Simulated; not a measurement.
# Dy3Li3Cd3, r2SCAN +U: a self-consistent calculation at fixed positions

Program: an electronic-structure code (development build), plane waves with its own PAW datasets. The cell is a known structure type with other elements put in, at an estimated volume. It was generated, and needn't be a real material.

## Input

Lengths are in Å, energies in eV and positions fractional. Keys for the starting density, mixing and convergence are left out.

```yaml
crystal:
  lattice:
    - [2.41488001, 4.18269227, 0.0]
    - [-2.41488001, 4.18269227, 0.0]
    - [0.0, 0.0, 10.72505184]
  atoms:
    - { symbol: Dy, position: [0.0, 0.0, 0.3334], spin: 5.0 }
    - { symbol: Dy, position: [0.0, 0.0, 0.6666], spin: 5.0 }
    - { symbol: Dy, position: [0.0, 0.0, 0.0], spin: 5.0 }
    - { symbol: Li, position: [0.3333, 0.3334, 0.196], spin: 0.0 }
    - { symbol: Li, position: [0.3334, 0.3333, 0.804], spin: 0.0 }
    - { symbol: Li, position: [0.6667, 0.6666, 0.5], spin: 0.0 }
    - { symbol: Cd, position: [0.6667, 0.6666, 0.1544], spin: 0.0 }
    - { symbol: Cd, position: [0.6666, 0.6667, 0.8456], spin: 0.0 }
    - { symbol: Cd, position: [0.3333, 0.3334, 0.5], spin: 0.0 }
kpoints:
  mp_grid: { grid: [4, 4, 2], shift: [0.0, 0.0, 0.5] }
magnetization:
  spin_polarized: true
scf:
  occupations: { method: fermi_dirac }
hamiltonian:
  pseudopotentials: { kind: paw }
  xc: r2scan
  hubbard: { projectors: atomic, sites: [{ species: Dy, l: f, u_eff: 3.39 }] }
basis:
  ecutwfc: 500
```

## Result

- Free energy: -57275.2750 eV per cell, -6363.9194 eV per atom (its zero depends on the PAW datasets)
- Energy extrapolated to zero smearing: -57275.1737 eV per cell
- Valence electrons: 129
- k-points at the start of the run: 16
- Spin: collinear
- Total spin moment of the cell: about 18.8 μB

Electrons near each atom are the smooth valence density's integral over a sphere (radii in Å: Dy 1.40, Li 1.40, Cd 1.40). The spheres may overlap, only waves up to 11 Å⁻¹ are summed, and the values aren't ionic charges. The spin moments are the program's own, from other spheres that don't overlap.

| Atom | Electrons | Spin moment, μB |
|---|---|---|
| Dy 1 | 17.62 | 5.42 |
| Dy 2 | 17.62 | 5.42 |
| Dy 3 | 17.61 | 5.37 |
| Li 4 | 2.72 | 0.09 |
| Li 5 | 2.72 | 0.09 |
| Li 6 | 2.72 | 0.05 |
| Cd 7 | 18.82 | 0.07 |
| Cd 8 | 18.82 | 0.07 |
| Cd 9 | 18.83 | 0.08 |

Long-wave Fourier components of the smooth valence density, as its integral over the cell times exp(-iG·r), in electrons:

| h k l | d, Å | Re | Im |
|---|---|---|---|
| 0 0 1 | 10.725 | 1.55 | 0.00 |
| 0 0 2 | 5.362 | 3.50 | 0.00 |
| 0 1 0 | 4.183 | 17.9 | 12.0 |
| 1 0 0 | 4.183 | 17.9 | 12.0 |
| 1 1 0 | 4.183 | 17.9 | -12.0 |
| 0 1 1 | 3.897 | -0.67 | 25.7 |
| 0 1 -1 | 3.897 | -0.67 | 25.7 |
| 1 0 1 | 3.897 | -0.68 | 25.7 |
| 1 0 -1 | 3.897 | -0.68 | 25.7 |
| 1 1 1 | 3.897 | -0.68 | -25.7 |
| 1 1 -1 | 3.897 | -0.68 | -25.7 |
| 0 0 3 | 3.575 | -8.18 | 0.00 |
| 0 1 2 | 3.298 | -1.42 | -17.0 |
| 0 1 -2 | 3.298 | -1.42 | -17.0 |

This state isn't known to be the ground state. An open f shell has many self-consistent states, and a run often ends in a higher one.
